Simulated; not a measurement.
# Mg, PBE: a self-consistent calculation at fixed positions

Program: an electronic-structure code (development build), plane waves with its own PAW datasets. The system is an isolated atom, molecule or cluster in a periodic box.

## Input

Lengths are in Å, energies in eV and positions fractional. Keys for the starting density, mixing and convergence are left out.

```yaml
crystal:
  lattice:
    - [10.414597, 0.0, 0.0]
    - [0.0, 11.367966, 0.0]
    - [0.0, 0.0, 11.429863]
  atoms:
    - { symbol: Mg, position: [0.046617, 0.251937, 0.662503] }
kpoints:
  mp_grid: { grid: [1, 1, 1], shift: [0.0, 0.0, 0.0] }
magnetization:
  spin_polarized: false
scf:
  occupations: { method: fermi_dirac }
  lower_state_search: "off"
hamiltonian:
  pseudopotentials: { kind: paw }
  xc: pbe
basis:
  ecutwfc: 420
```

## Result

- Free energy: -1922.3068 eV per cell, -1922.3068 eV per atom (its zero depends on the PAW datasets)
- Energy extrapolated to zero smearing: -1922.3068 eV per cell
- Valence electrons: 10
- k-points at the start of the run: 1
- Spin: not polarised

Electrons near each atom are the smooth valence density's integral over a sphere (radii in Å: Mg 1.40). The spheres may overlap, only waves up to 11 Å⁻¹ are summed, and the values aren't ionic charges.

| Atom | Electrons |
|---|---|
| Mg 1 | 8.71 |

Long-wave Fourier components of the smooth valence density, as its integral over the cell times exp(-iG·r), in electrons:

| h k l | d, Å | Re | Im |
|---|---|---|---|
| 0 0 1 | 11.430 | -5.02 | 8.20 |
| 0 1 0 | 11.368 | -0.12 | -9.61 |
| 1 0 0 | 10.415 | 9.14 | -2.76 |
| 0 1 1 | 8.060 | 7.98 | 4.75 |
| 0 1 -1 | 8.060 | -7.86 | 4.95 |
| 1 0 1 | 7.698 | -2.34 | 8.92 |
| 1 0 -1 | 7.698 | -6.89 | -6.14 |
| 1 1 0 | 7.679 | -2.77 | -8.79 |
| 1 -1 0 | 7.679 | 2.56 | 8.86 |
| 1 1 1 | 6.374 | 8.67 | 2.17 |
| 1 1 -1 | 6.374 | -5.87 | 6.74 |
| 1 -1 1 | 6.374 | -8.62 | -2.38 |
| 1 -1 -1 | 6.374 | 6.03 | -6.60 |
| 0 0 2 | 5.715 | -3.97 | -7.78 |

This state isn't known to be the ground state.
